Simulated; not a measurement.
# Pt3Si, a composed functional: a self-consistent calculation at fixed positions

Program: an electronic-structure code (development build), plane waves with its own PAW datasets. The cell is a known structure type with other elements put in, at an estimated volume. It was generated, and needn't be a real material.

## Input

Lengths are in Å, energies in eV and positions fractional. Keys for the starting density, mixing and convergence are left out.

```yaml
crystal:
  lattice:
    - [3.805069, 0.0, 0.0]
    - [0.0, 3.805069, 0.0]
    - [0.0, 0.0, 3.805069]
  atoms:
    - { symbol: Pt, position: [0.5, 0.5, 0.0] }
    - { symbol: Pt, position: [0.0, 0.5, 0.5] }
    - { symbol: Pt, position: [0.5, 0.0, 0.5] }
    - { symbol: Si, position: [0.0, 0.0, 0.0] }
kpoints:
  mp_grid: { grid: [5, 5, 5], shift: [0.0, 0.0, 0.0] }
magnetization:
  spin_polarized: false
scf:
  occupations: { method: fermi_dirac }
  lower_state_search: "off"
hamiltonian:
  pseudopotentials: { kind: paw }
  xc: { exchange: { b88: 0.68, slater: 0.32 }, correlation: pbe }
basis:
  ecutwfc: 420
```

## Result

- Free energy: -37922.9372 eV per cell, -9480.7343 eV per atom (its zero depends on the PAW datasets)
- Energy extrapolated to zero smearing: -37922.9222 eV per cell
- Valence electrons: 58
- k-points at the start of the run: 10
- Spin: not polarised

Electrons near each atom are the smooth valence density's integral over a sphere (radii in Å: Pt 1.40, Si 1.40). The spheres may overlap, only waves up to 11 Å⁻¹ are summed, and the values aren't ionic charges.

| Atom | Electrons |
|---|---|
| Pt 1 | 17.35 |
| Pt 2 | 17.35 |
| Pt 3 | 17.35 |
| Si 4 | 3.51 |

Long-wave Fourier components of the smooth valence density, as the integral over the cell of the density times exp(-iG·r), in electrons:

| h k l | d, Å | Re | Im |
|---|---|---|---|
| 0 0 1 | 3.805 | -11.3 | 0.00 |
| 0 1 0 | 3.805 | -11.3 | 0.00 |
| 1 0 0 | 3.805 | -11.3 | 0.00 |
| 0 1 1 | 2.691 | -9.06 | 0.00 |
| 0 1 -1 | 2.691 | -9.06 | 0.00 |
| 1 0 1 | 2.691 | -9.06 | 0.00 |
| 1 0 -1 | 2.691 | -9.06 | 0.00 |
| 1 1 0 | 2.691 | -9.06 | 0.00 |
| 1 -1 0 | 2.691 | -9.06 | 0.00 |
| 1 1 1 | 2.197 | 22.4 | 0.00 |
| 1 1 -1 | 2.197 | 22.4 | 0.00 |
| 1 -1 1 | 2.197 | 22.4 | 0.00 |
| 1 -1 -1 | 2.197 | 22.4 | 0.00 |
| 0 0 2 | 1.903 | 17.3 | 0.00 |

This state isn't known to be the ground state.
